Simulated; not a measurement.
# Hg6Si2O7, r2SCAN: a self-consistent calculation at fixed positions

Program: an electronic-structure code (development build), plane waves with its own PAW datasets. The cell is strained, with displaced atoms. It was generated, and needn't be a real material.

## Input

Lengths are in Å, energies in eV and positions fractional. Keys for the starting density, mixing and convergence are left out.

```yaml
crystal:
  lattice:
    - [5.918896, 3.922475, 0.028152]
    - [5.885991, -3.872097, 0.030978]
    - [2.199489, 0.011555, -5.608556]
  atoms:
    - { symbol: Hg, position: [0.120075, 0.105975, 0.967616] }
    - { symbol: Hg, position: [0.882578, 0.900382, 0.033411] }
    - { symbol: Hg, position: [0.356291, 0.867505, 0.426475] }
    - { symbol: Hg, position: [0.13775, 0.620678, 0.569548] }
    - { symbol: Hg, position: [0.608276, 0.131602, 0.589057] }
    - { symbol: Hg, position: [0.855348, 0.343579, 0.428712] }
    - { symbol: Si, position: [0.619485, 0.64982, 0.903739] }
    - { symbol: Si, position: [0.352484, 0.352592, 0.098529] }
    - { symbol: O, position: [0.28986, 0.292963, 0.887728] }
    - { symbol: O, position: [0.679857, 0.701117, 0.120267] }
    - { symbol: O, position: [0.471877, 0.164603, 0.313839] }
    - { symbol: O, position: [0.856628, 0.503378, 0.745167] }
    - { symbol: O, position: [0.522022, 0.839265, 0.716758] }
    - { symbol: O, position: [0.144935, 0.487345, 0.295326] }
    - { symbol: O, position: [0.486968, 0.499172, 0.001658] }
kpoints:
  mp_grid: { grid: [3, 3, 3], shift: [0.0, 0.0, 0.0] }
magnetization:
  spin_polarized: false
scf:
  occupations: { method: tetrahedron }
  lower_state_search: "off"
hamiltonian:
  pseudopotentials: { kind: paw }
  xc: r2scan
basis:
  ecutwfc: 500
```

## Result

- Free energy: -88225.3976 eV per cell, -5881.6932 eV per atom (its zero depends on the PAW datasets)
- Valence electrons: 170
- k-points at the start of the run: 14
- Spin: not polarised

Electrons near each atom are the smooth valence density's integral over a sphere (radii in Å: Hg 1.40, Si 1.40, O 0.95). The spheres may overlap, only waves up to 11 Å⁻¹ are summed, and the values aren't ionic charges.

| Atom | Electrons |
|---|---|
| Hg 1 | 18.72 |
| Hg 2 | 18.55 |
| Hg 3 | 18.54 |
| Hg 4 | 18.62 |
| Hg 5 | 18.69 |
| Hg 6 | 18.50 |
| Si 7 | 7.37 |
| Si 8 | 6.70 |
| O 9 | 5.83 |
| O 10 | 5.75 |
| O 11 | 5.79 |
| O 12 | 5.70 |
| O 13 | 5.89 |
| O 14 | 5.75 |
| O 15 | 6.11 |

Long-wave Fourier components of the smooth valence density, as the integral over the cell of the density times exp(-iG·r), in electrons:

| h k l | d, Å | Re | Im |
|---|---|---|---|
| 1 0 0 | 6.385 | 6.31 | -3.81 |
| 0 1 0 | 6.339 | 11.8 | -3.42 |
| 0 0 1 | 5.620 | -14.4 | 1.43 |
| 1 1 0 | 5.506 | -4.47 | -0.03 |
| 1 1 1 | 4.917 | -8.66 | -6.50 |
| 1 0 1 | 4.740 | 15.2 | 0.81 |
| 0 1 1 | 4.717 | 15.9 | 1.73 |
| 1 -1 0 | 3.897 | -21.1 | 1.36 |
| 1 0 -1 | 3.838 | 15.7 | 3.83 |
| 0 1 -1 | 3.830 | 13.1 | 1.58 |
| 2 1 1 | 3.393 | -10.7 | 0.13 |
| 1 1 -1 | 3.372 | 7.66 | 1.39 |
| 1 2 1 | 3.372 | -9.19 | 4.95 |
| 2 1 0 | 3.330 | 3.73 | 1.05 |

This state isn't known to be the ground state.
